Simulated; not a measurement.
# Co2F8, a composed functional: a self-consistent calculation at fixed positions

Program: an electronic-structure code (development build), plane waves with its own PAW datasets. The cell is a known structure type with other elements put in, then strained and with its atoms displaced. It was generated, and needn't be a real material.

## Input

Lengths are in Å, energies in eV and positions fractional. Keys for the starting density, mixing and convergence are left out.

```yaml
crystal:
  lattice:
    - [-0.119908, 4.475879, 2.770642]
    - [4.524465, -0.071067, 2.684835]
    - [-0.042407, 4.450348, -2.729145]
  atoms:
    - { symbol: Co, position: [0.00442, 0.005011, 0.990266] }
    - { symbol: Co, position: [0.258517, 0.49348, 0.258047] }
    - { symbol: F, position: [0.952462, 0.30303, 0.319364] }
    - { symbol: F, position: [0.028234, 0.674368, 0.706361] }
    - { symbol: F, position: [0.52192, 0.192967, 0.252196] }
    - { symbol: F, position: [0.939532, 0.834348, 0.297683] }
    - { symbol: F, position: [0.462185, 0.305191, 0.829787] }
    - { symbol: F, position: [0.494135, 0.684129, 0.228043] }
    - { symbol: F, position: [0.01361, 0.167767, 0.770183] }
    - { symbol: F, position: [0.410286, 0.846099, 0.807952] }
kpoints:
  mp_grid: { grid: [4, 4, 4], shift: [0.0, 0.5, 0.0] }
magnetization:
  spin_polarized: false
scf:
  occupations: { method: fermi_dirac, width: 0.0227 }
  lower_state_search: "off"
hamiltonian:
  pseudopotentials: { kind: paw }
  xc: { exchange: { pbe: 0.12, b88: 0.88 }, correlation: pbe }
basis:
  ecutwfc: 420
```

## Result

- Free energy: -16734.8777 eV per cell, -1673.4878 eV per atom (its zero depends on the PAW datasets)
- Energy extrapolated to zero smearing: -16734.8565 eV per cell
- Valence electrons: 90
- k-points at the start of the run: 32
- Spin: not polarised

Electrons near each atom are the smooth valence density's integral over a sphere (radii in Å: Co 1.39, F 0.96). The spheres may overlap, only waves up to 11 Å⁻¹ are summed, and the values aren't ionic charges.

| Atom | Electrons |
|---|---|
| Co 1 | 18.59 |
| Co 2 | 17.82 |
| F 3 | 6.66 |
| F 4 | 6.68 |
| F 5 | 6.66 |
| F 6 | 6.62 |
| F 7 | 6.59 |
| F 8 | 6.61 |
| F 9 | 6.72 |
| F 10 | 6.61 |

Long-wave Fourier components of the smooth valence density, as its integral over the cell times exp(-iG·r), in electrons:

| h k l | d, Å | Re | Im |
|---|---|---|---|
| 0 1 0 | 4.560 | 2.44 | -2.26 |
| 1 0 1 | 4.461 | -0.11 | 1.98 |
| 1 0 0 | 4.252 | 13.5 | -16.1 |
| 0 0 1 | 4.160 | 13.8 | -13.6 |
| 0 1 -1 | 4.144 | 16.0 | -17.4 |
| 1 1 0 | 4.105 | 17.3 | 13.7 |
| 1 -1 1 | 3.248 | 29.4 | -3.67 |
| 1 1 1 | 3.132 | 26.9 | -2.96 |
| 1 1 -1 | 2.749 | 0.12 | -2.52 |
| 1 -1 0 | 2.604 | 10.9 | 10.5 |
| 2 0 1 | 2.554 | 14.3 | 10.4 |
| 0 1 1 | 2.552 | 12.1 | 11.2 |
| 0 2 -1 | 2.541 | 8.59 | 7.78 |
| 1 -1 2 | 2.518 | 9.10 | -8.48 |

This state isn't known to be the ground state.
